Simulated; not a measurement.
# FeF3Ce, PBE0: a self-consistent calculation at fixed positions

Program: an electronic-structure code (development build), plane waves with its own PAW datasets. The cell is a known structure type with other elements put in, at an estimated volume. It was generated, and needn't be a real material.

## Input

Lengths are in Å, energies in eV and positions fractional. Keys for the starting density, mixing and convergence are left out.

```yaml
crystal:
  lattice:
    - [4.0736084, 0.0, 0.0]
    - [0.0, 4.0736084, 0.0]
    - [0.0, 0.0, 4.0736084]
  atoms:
    - { symbol: Fe, position: [0.5, 0.5, 0.5], spin: 4.0 }
    - { symbol: F, position: [0.5, 0.5, 0.0] }
    - { symbol: F, position: [0.0, 0.5, 0.5] }
    - { symbol: F, position: [0.5, 0.0, 0.5] }
    - { symbol: Ce, position: [0.0, 0.0, 0.0], spin: -1.0 }
kpoints:
  mp_grid: { grid: [3, 3, 3], shift: [0, 0, 0] }
magnetization:
  spin_polarized: true
scf:
  occupations: { method: fermi_dirac }
hamiltonian:
  pseudopotentials: { kind: paw }
  xc: pbe0
basis:
  ecutwfc: 420
```

## Result

The hybrid ran on the mesh above. Its free energy and density were then corrected to a 5×5×5 mesh, by adding the change that a PBE run showed between the two meshes.

- Free energy: -13483.7352 eV per cell, -2696.7470 eV per atom (its zero depends on the PAW datasets)
- Valence electrons: 49
- Spin: collinear
- Total spin moment of the cell: about 1.1 μB

Electrons near each atom are the smooth valence density's integral over a sphere (radii in Å: Fe 1.40, F 0.96, Ce 1.40). The spheres may overlap, only waves up to 11 Å⁻¹ are summed, and the values aren't ionic charges. The spin moments are the program's own, from other spheres that don't overlap.

| Atom | Electrons | Spin moment, μB |
|---|---|---|
| Fe 1 | 15.96 | 2.85 |
| F 2 | 6.78 | 0.03 |
| F 3 | 6.78 | 0.03 |
| F 4 | 6.78 | 0.02 |
| Ce 5 | 9.23 | -1.46 |

Long-wave Fourier components of the smooth valence density, as its integral over the cell times exp(-iG·r), in electrons:

| h k l | d, Å | Re | Im |
|---|---|---|---|
| 0 0 1 | 4.074 | -12.5 | 0.00 |
| 0 1 0 | 4.074 | -12.5 | 0.00 |
| 1 0 0 | 4.074 | -12.5 | 0.00 |
| 0 1 1 | 2.881 | 10.1 | 0.00 |
| 0 1 -1 | 2.881 | 10.2 | 0.00 |
| 1 0 1 | 2.881 | 10.2 | 0.00 |
| 1 0 -1 | 2.881 | 10.1 | 0.00 |
| 1 1 0 | 2.881 | 10.1 | 0.00 |
| 1 -1 0 | 2.881 | 10.2 | 0.00 |
| 1 1 1 | 2.352 | 6.87 | 0.00 |
| 1 1 -1 | 2.352 | 6.87 | 0.00 |
| 1 -1 1 | 2.352 | 6.83 | 0.00 |
| 1 -1 -1 | 2.352 | 6.87 | 0.00 |
| 0 0 2 | 2.037 | 22.8 | 0.00 |

This state isn't known to be the ground state. A hybrid can settle in a wrong state on a partly filled d or f shell, so these values are doubtful.
